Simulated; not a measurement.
# NiGaF6, PBE: a self-consistent calculation at fixed positions

Program: an electronic-structure code (development build), plane waves with its own PAW datasets. The cell is a known structure type with other elements put in, then strained and with its atoms displaced. It was generated, and needn't be a real material.

## Input

Lengths are in Å, energies in eV and positions fractional. Keys for the starting density, mixing and convergence are left out.

```yaml
crystal:
  lattice:
    - [2.582688, 4.318397, 0.014624]
    - [-2.512339, 4.277781, -0.050622]
    - [-2.477689, 1.393878, 4.462803]
  atoms:
    - { symbol: Ni, position: [0.523396, 0.992945, 0.541608] }
    - { symbol: Ga, position: [8.8e-05, 0.019369, 0.019852] }
    - { symbol: F, position: [0.409008, 0.589422, 0.217574] }
    - { symbol: F, position: [0.989574, 0.129949, 0.263645] }
    - { symbol: F, position: [0.845513, 0.729064, 0.271694] }
    - { symbol: F, position: [0.58858, 0.434581, 0.760606] }
    - { symbol: F, position: [0.91819, 0.862625, 0.690329] }
    - { symbol: F, position: [0.211013, 0.182721, 0.770193] }
kpoints:
  mp_grid: { grid: [4, 5, 4], shift: [0.5, 0.5, 0.0] }
magnetization:
  spin_polarized: true
scf:
  occupations: { method: cold, width: 0.0415 }
hamiltonian:
  pseudopotentials: { kind: paw }
  xc: pbe
basis:
  ecutwfc: 420
```

## Result

- Free energy: -14468.5206 eV per cell, -1808.5651 eV per atom (its zero depends on the PAW datasets)
- Energy extrapolated to zero smearing: -14468.5210 eV per cell
- Valence electrons: 73
- k-points at the start of the run: 40
- Spin: collinear
- Total spin moment of the cell: about 3.0 μB

Electrons near each atom are the smooth valence density's integral over a sphere (radii in Å: Ni 1.38, Ga 1.40, F 0.96). The spheres may overlap, only waves up to 11 Å⁻¹ are summed, and the values aren't ionic charges. The spin moments are the program's own, from other spheres that don't overlap.

| Atom | Electrons | Spin moment, μB |
|---|---|---|
| Ni 1 | 16.98 | 1.76 |
| Ga 2 | 13.97 | 0.01 |
| F 3 | 6.63 | 0.17 |
| F 4 | 6.83 | 0.10 |
| F 5 | 6.61 | 0.21 |
| F 6 | 6.65 | 0.13 |
| F 7 | 6.62 | 0.32 |
| F 8 | 6.69 | 0.12 |

Long-wave Fourier components of the smooth valence density, as its integral over the cell times exp(-iG·r), in electrons:

| h k l | d, Å | Re | Im |
|---|---|---|---|
| 0 0 1 | 4.500 | -5.51 | 2.29 |
| 1 0 0 | 4.217 | 1.52 | 4.71 |
| 0 1 1 | 4.109 | 1.11 | 0.62 |
| 1 1 0 | 4.105 | 2.98 | 0.21 |
| 0 1 0 | 3.702 | 23.1 | 0.89 |
| 1 0 -1 | 3.664 | 17.8 | 3.11 |
| 1 1 1 | 3.611 | 21.4 | -12.8 |
| 1 0 1 | 2.704 | 18.2 | -11.5 |
| 1 1 -1 | 2.666 | 23.5 | 2.02 |
| 0 1 2 | 2.633 | 24.5 | -9.00 |
| 1 -1 -1 | 2.547 | 7.60 | 1.02 |
| 2 1 0 | 2.515 | 6.21 | -1.47 |
| 1 2 1 | 2.480 | 7.36 | -12.5 |
| 0 1 -1 | 2.322 | -11.7 | -6.93 |

This state isn't known to be the ground state.
